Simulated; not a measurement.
# Ba2Si2Ti2, LDA with spin-orbit coupling: a self-consistent calculation at fixed positions

Program: an electronic-structure code (development build), plane waves with its own PAW datasets. The cell is a known structure type with other elements put in, at an estimated volume. It was generated, and needn't be a real material.

## Input

Lengths are in Å, energies in eV and positions fractional. Keys for the starting density, mixing and convergence are left out.

```yaml
crystal:
  lattice:
    - [2.233022, 3.867704, 0.0]
    - [-2.233022, 3.867704, 0.0]
    - [0.0, 0.0, 9.857465]
  atoms:
    - { symbol: Ba, position: [0.0, 0.0, 0.0] }
    - { symbol: Ba, position: [0.0, 0.0, 0.5] }
    - { symbol: Si, position: [0.3333, 0.3334, 0.25] }
    - { symbol: Si, position: [0.6666, 0.6667, 0.75] }
    - { symbol: Ti, position: [0.3333, 0.3334, 0.75], spin: 1, spin_axis: [-0.9509, -0.25429, 0.17643] }
    - { symbol: Ti, position: [0.6666, 0.6667, 0.25], spin: 1, spin_axis: [-0.9509, -0.25429, 0.17643] }
kpoints:
  mp_grid: { grid: [5, 5, 2], shift: [0.0, 0.0, 0.5] }
magnetization:
  noncollinear: true
  spin_orbit: true
scf:
  occupations: { method: fermi_dirac }
hamiltonian:
  pseudopotentials: { kind: paw_fr }
  xc: lda
basis:
  ecutwfc: 420
```

## Result

- Free energy: -17686.1956 eV per cell, -2947.6993 eV per atom (its zero depends on the PAW datasets)
- Energy extrapolated to zero smearing: -17686.0586 eV per cell
- Valence electrons: 52
- k-points at the start of the run: 50
- Spin: spinor wavefunctions
- Total spin moment of the cell: about (-2.7, -0.7, 0.5) μB

Electrons near each atom are the smooth valence density's integral over a sphere (radii in Å: Ba 1.40, Si 1.40, Ti 1.40). The spheres may overlap, only waves up to 11 Å⁻¹ are summed, and the values aren't ionic charges. The spin moments are the program's own, under a smooth weight round each atom that overlaps its neighbours', so an atom can show some of a neighbour's spin and they needn't add up to the total.

| Atom | Electrons | Spin moment (x, y, z), μB |
|---|---|---|
| Ba 1 | 7.39 | -0.04, -0.01, 0.01 |
| Ba 2 | 7.39 | -0.04, -0.01, 0.01 |
| Si 3 | 3.32 | 0.00, 0.00, 0.00 |
| Si 4 | 3.32 | 0.00, 0.00, 0.00 |
| Ti 5 | 10.81 | -0.82, -0.22, 0.15 |
| Ti 6 | 10.81 | -0.82, -0.22, 0.15 |

Long-wave Fourier components of the smooth valence density, as its integral over the cell times exp(-iG·r), in electrons:

| h k l | d, Å | Re | Im |
|---|---|---|---|
| 0 0 2 | 4.929 | -12.0 | 0.00 |
| 0 1 0 | 3.868 | -0.53 | 0.00 |
| 1 0 0 | 3.868 | -0.53 | 0.00 |
| 1 1 0 | 3.868 | -0.52 | 0.00 |
| 0 1 1 | 3.600 | 11.3 | 0.00 |
| 0 1 -1 | 3.600 | -11.3 | 0.00 |
| 1 0 1 | 3.600 | 11.3 | 0.00 |
| 1 0 -1 | 3.600 | -11.3 | 0.00 |
| 1 1 1 | 3.600 | -11.3 | 0.00 |
| 1 1 -1 | 3.600 | 11.3 | 0.00 |
| 0 1 2 | 3.043 | 15.5 | 0.00 |
| 0 1 -2 | 3.043 | 15.5 | 0.00 |
| 1 0 2 | 3.043 | 15.5 | 0.00 |
| 1 0 -2 | 3.043 | 15.5 | 0.00 |

This state isn't known to be the ground state.
